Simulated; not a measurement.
# Sr4N2Br2, PBE: a self-consistent calculation at fixed positions

Program: an electronic-structure code (development build), plane waves with its own PAW datasets. The cell is strained, with displaced atoms. It was generated, and needn't be a real material.

## Input

Lengths are in Å, energies in eV and positions fractional. Keys for the starting density, mixing and convergence are left out.

```yaml
crystal:
  lattice:
    - [5.779869, 3.401307, 0.020595]
    - [-1.974103, 3.483544, 0.050434]
    - [1.899005, 1.225629, 7.145281]
  atoms:
    - { symbol: Sr, position: [0.222165, 0.471492, 0.730868] }
    - { symbol: Sr, position: [0.743975, 0.036946, 0.669312] }
    - { symbol: Sr, position: [0.250634, 0.030218, 0.323367] }
    - { symbol: Sr, position: [0.76292, 0.573829, 0.285742] }
    - { symbol: "N", position: [0.987894, 0.517404, 0.515299] }
    - { symbol: "N", position: [0.457376, 0.976566, 0.498008] }
    - { symbol: Br, position: [0.982436, 0.052347, 0.020363] }
    - { symbol: Br, position: [0.523909, 0.453057, 0.98443] }
kpoints:
  mp_grid: { grid: [3, 5, 3], shift: [0.5, 0.0, 0.0] }
magnetization:
  spin_polarized: false
scf:
  occupations: { method: fermi_dirac }
  lower_state_search: "off"
hamiltonian:
  pseudopotentials: { kind: paw }
  xc: pbe
basis:
  ecutwfc: 420
```

## Result

- Free energy: -20520.0074 eV per cell, -2565.0009 eV per atom (its zero depends on the PAW datasets)
- Energy extrapolated to zero smearing: -20520.0070 eV per cell
- Valence electrons: 64
- k-points at the start of the run: 23
- Spin: not polarised

Electrons near each atom are the smooth valence density's integral over a sphere (radii in Å: Sr 1.40, N 1.02, Br 1.40). The spheres may overlap, only waves up to 11 Å⁻¹ are summed, and the values aren't ionic charges.

| Atom | Electrons |
|---|---|
| Sr 1 | 8.12 |
| Sr 2 | 8.15 |
| Sr 3 | 8.28 |
| Sr 4 | 8.14 |
| N 5 | 4.65 |
| N 6 | 4.68 |
| Br 7 | 6.24 |
| Br 8 | 6.18 |

Long-wave Fourier components of the smooth valence density, as the integral over the cell of the density times exp(-iG·r), in electrons:

| h k l | d, Å | Re | Im |
|---|---|---|---|
| 0 0 1 | 7.137 | -8.77 | 0.21 |
| 1 0 0 | 6.388 | 1.88 | 0.65 |
| 1 0 1 | 5.698 | 0.96 | 1.01 |
| 1 0 -1 | 4.171 | -1.28 | 1.24 |
| 0 1 0 | 4.003 | 0.43 | -2.49 |
| 1 0 2 | 3.619 | 4.43 | -1.51 |
| 0 0 2 | 3.568 | -1.33 | -0.11 |
| 0 1 1 | 3.530 | 0.14 | -4.74 |
| 0 1 -1 | 3.453 | -6.67 | -0.65 |
| 1 1 0 | 3.404 | -5.28 | -1.35 |
| 1 -1 0 | 3.380 | 0.16 | -0.97 |
| 1 1 1 | 3.318 | -3.59 | 3.60 |
| 2 0 1 | 3.315 | 9.03 | -2.13 |
| 1 -1 1 | 3.234 | -4.84 | -2.88 |

This state isn't known to be the ground state.
